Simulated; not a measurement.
# F6CsBr, a composed functional: a self-consistent calculation at fixed positions

Program: an electronic-structure code (development build), plane waves with its own PAW datasets. The cell matches entry 1541189 of the Crystallography Open Database, at 1.049 times its volume per atom.

## Input

Lengths are in Å, energies in eV and positions fractional. Keys for the starting density, mixing and convergence are left out.

```yaml
crystal:
  lattice:
    - [5.31159723, 0.0, 0.0]
    - [-0.60137808, 5.27744326, 0.0]
    - [-0.60137808, -0.67380156, 5.23425541]
  atoms:
    - { symbol: F, position: [0.0778, 0.8089, 0.7042] }
    - { symbol: F, position: [0.7042, 0.0778, 0.8089] }
    - { symbol: F, position: [0.8089, 0.7042, 0.0778] }
    - { symbol: F, position: [0.9222, 0.1911, 0.2958] }
    - { symbol: F, position: [0.2958, 0.9222, 0.1911] }
    - { symbol: F, position: [0.1911, 0.2958, 0.9222] }
    - { symbol: Cs, position: [0.5, 0.5, 0.5] }
    - { symbol: Br, position: [0.0, 0.0, 0.0] }
kpoints:
  mp_grid: { grid: [2, 2, 2], shift: [0, 0, 0] }
magnetization:
  spin_polarized: false
scf:
  occupations: { method: fermi_dirac }
hamiltonian:
  pseudopotentials: { kind: paw }
  xc:
    exchange: pbe
    correlation: pbe
    exx: { coeff: 0.337, omega: 0.119 }
basis:
  ecutwfc: 420
```

## Result

The hybrid ran on the mesh above. Its free energy and density were then corrected to a 4×4×4 mesh, by adding the change that a PBE run showed between the two meshes.

- Free energy: -13305.2608 eV per cell, -1663.1576 eV per atom (its zero depends on the PAW datasets)
- Valence electrons: 58
- k-points at the start of the run: 4
- Spin: not polarised

Electrons near each atom are the smooth valence density's integral over a sphere (radii in Å: F 0.96, Cs 1.40, Br 1.40). The spheres may overlap, only waves up to 11 Å⁻¹ are summed, and the values aren't ionic charges.

| Atom | Electrons |
|---|---|
| F 1 | 6.71 |
| F 2 | 6.71 |
| F 3 | 6.71 |
| F 4 | 6.71 |
| F 5 | 6.71 |
| F 6 | 6.71 |
| Cs 7 | 6.70 |
| Br 8 | 7.05 |

Long-wave Fourier components of the smooth valence density, as its integral over the cell times exp(-iG·r), in electrons:

| h k l | d, Å | Re | Im |
|---|---|---|---|
| 0 1 0 | 5.234 | 11.1 | 0.00 |
| 0 0 1 | 5.234 | 11.1 | 0.00 |
| 1 0 0 | 5.234 | 11.1 | 0.00 |
| 0 1 -1 | 3.963 | 7.74 | 0.00 |
| 1 0 -1 | 3.963 | 7.74 | 0.00 |
| 1 -1 0 | 3.963 | 7.74 | 0.00 |
| 1 1 0 | 3.485 | 6.34 | 0.00 |
| 0 1 1 | 3.485 | 6.34 | 0.00 |
| 1 0 1 | 3.485 | 6.34 | 0.00 |
| 1 1 -1 | 3.159 | 4.48 | 0.00 |
| 1 -1 -1 | 3.159 | 4.48 | 0.00 |
| 1 -1 1 | 3.159 | 4.48 | 0.00 |
| 1 1 1 | 2.697 | -26.4 | 0.00 |
| 0 2 0 | 2.617 | -6.40 | 0.00 |

This state isn't known to be the ground state.
